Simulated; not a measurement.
# S2Si2Cs2, a composed functional: a self-consistent calculation at fixed positions

Program: an electronic-structure code (development build), plane waves with its own PAW datasets. The cell is a known structure type with other elements put in, then strained and with its atoms displaced. It was generated, and needn't be a real material.

## Input

Lengths are in Å, energies in eV and positions fractional. Keys for the starting density, mixing and convergence are left out.

```yaml
crystal:
  lattice:
    - [4.283646, -0.037076, 0.0264]
    - [-0.037076, 4.303803, 0.00937]
    - [0.058064, 0.020608, 9.27403]
  atoms:
    - { symbol: S, position: [0.985116, 0.956934, 0.988236] }
    - { symbol: S, position: [0.441442, 0.479855, 0.986092] }
    - { symbol: Si, position: [0.02148, 0.495001, 0.63799] }
    - { symbol: Si, position: [0.483403, 0.998962, 0.382178] }
    - { symbol: Cs, position: [0.021798, 0.459629, 0.319564] }
    - { symbol: Cs, position: [0.52704, 0.979791, 0.710345] }
kpoints:
  mp_grid: { grid: [4, 4, 2], shift: [0.5, 0.0, 0.0] }
magnetization:
  spin_polarized: false
scf:
  occupations: { method: fermi_dirac }
  lower_state_search: "off"
hamiltonian:
  pseudopotentials: { kind: paw }
  xc: { exchange: r2scan, correlation: pbesol }
basis:
  ecutwfc: 500
```

## Result

- Free energy: -14483.0856 eV per cell, -2413.8476 eV per atom (its zero depends on the PAW datasets)
- Energy extrapolated to zero smearing: -14482.9717 eV per cell
- Valence electrons: 38
- k-points at the start of the run: 16
- Spin: not polarised

Electrons near each atom are the smooth valence density's integral over a sphere (radii in Å: S 1.32, Si 1.40, Cs 1.40). The spheres may overlap, only waves up to 11 Å⁻¹ are summed, and the values aren't ionic charges.

| Atom | Electrons |
|---|---|
| S 1 | 4.92 |
| S 2 | 4.92 |
| Si 3 | 2.80 |
| Si 4 | 2.86 |
| Cs 5 | 6.79 |
| Cs 6 | 6.80 |

Long-wave Fourier components of the smooth valence density, as its integral over the cell times exp(-iG·r), in electrons:

| h k l | d, Å | Re | Im |
|---|---|---|---|
| 0 0 1 | 9.273 | 1.00 | 1.70 |
| 0 0 2 | 4.637 | 0.12 | 2.91 |
| 0 1 0 | 4.303 | 0.07 | -0.09 |
| 1 0 0 | 4.283 | 0.18 | -1.40 |
| 0 1 1 | 3.910 | -1.08 | 6.63 |
| 1 0 1 | 3.907 | -1.52 | -6.46 |
| 0 1 -1 | 3.897 | 2.02 | -4.84 |
| 1 0 -1 | 3.870 | 0.78 | 5.31 |
| 1 0 2 | 3.166 | 1.35 | 0.75 |
| 0 1 2 | 3.161 | 0.13 | -1.26 |
| 0 1 -2 | 3.147 | -1.34 | 2.35 |
| 1 0 -2 | 3.127 | -0.03 | -2.69 |
| 0 0 3 | 3.091 | 11.6 | -0.55 |
| 1 -1 0 | 3.062 | -2.44 | 2.25 |

This state isn't known to be the ground state.
